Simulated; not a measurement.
# AuLi2Sb, PBE: a self-consistent calculation at fixed positions

Program: an electronic-structure code (development build), plane waves with its own PAW datasets. The cell is strained, with displaced atoms. It was generated, and needn't be a real material.

## Input

Lengths are in Å, energies in eV and positions fractional. Keys for the starting density, mixing and convergence are left out.

```yaml
crystal:
  lattice:
    - [-0.005182, 3.005822, 3.170602]
    - [3.11696, -0.105073, 3.270492]
    - [3.087424, 3.076176, -0.075536]
  atoms:
    - { symbol: Au, position: [0.717742, 0.78638, 0.686556] }
    - { symbol: Li, position: [0.419132, 0.522034, 0.498678] }
    - { symbol: Sb, position: [0.96395, 0.025547, 0.967543] }
    - { symbol: Li, position: [0.256494, 0.273461, 0.185204] }
kpoints:
  mp_grid: { grid: [5, 5, 5], shift: [0.5, 0.5, 0.0] }
magnetization:
  spin_polarized: false
scf:
  occupations: { method: fermi_dirac, width: 0.0525 }
  lower_state_search: "off"
hamiltonian:
  pseudopotentials: { kind: paw }
  xc: pbe
basis:
  ecutwfc: 420
```

## Result

- Free energy: -20044.8740 eV per cell, -5011.2185 eV per atom (its zero depends on the PAW datasets)
- Energy extrapolated to zero smearing: -20044.8724 eV per cell
- Valence electrons: 40
- k-points at the start of the run: 63
- Spin: not polarised

Electrons near each atom are the smooth valence density's integral over a sphere (radii in Å: Au 1.40, Li 1.40, Sb 1.40). The spheres may overlap, only waves up to 11 Å⁻¹ are summed, and the values aren't ionic charges.

| Atom | Electrons |
|---|---|
| Au 1 | 18.05 |
| Li 2 | 2.94 |
| Sb 3 | 13.35 |
| Li 4 | 2.93 |

Long-wave Fourier components of the smooth valence density, as the integral over the cell of the density times exp(-iG·r), in electrons:

| h k l | d, Å | Re | Im |
|---|---|---|---|
| 0 1 0 | 3.725 | 11.0 | 9.97 |
| 0 0 1 | 3.678 | 3.56 | 12.8 |
| 1 0 0 | 3.575 | 5.30 | 12.4 |
| 1 1 1 | 3.565 | 12.3 | -8.53 |
| 1 1 0 | 3.255 | -3.14 | 2.05 |
| 0 1 1 | 3.105 | -2.68 | -2.43 |
| 1 0 1 | 3.090 | -1.73 | -2.73 |
| 0 1 -1 | 2.305 | 16.4 | -8.66 |
| 1 2 1 | 2.255 | 18.1 | 2.42 |
| 1 0 -1 | 2.238 | 17.6 | -1.40 |
| 1 -1 0 | 2.202 | 16.2 | 6.95 |
| 2 1 1 | 2.182 | 14.9 | 8.89 |
| 1 1 2 | 2.178 | 14.1 | 10.0 |
| 1 2 0 | 1.982 | 3.05 | -6.12 |

This state isn't known to be the ground state.
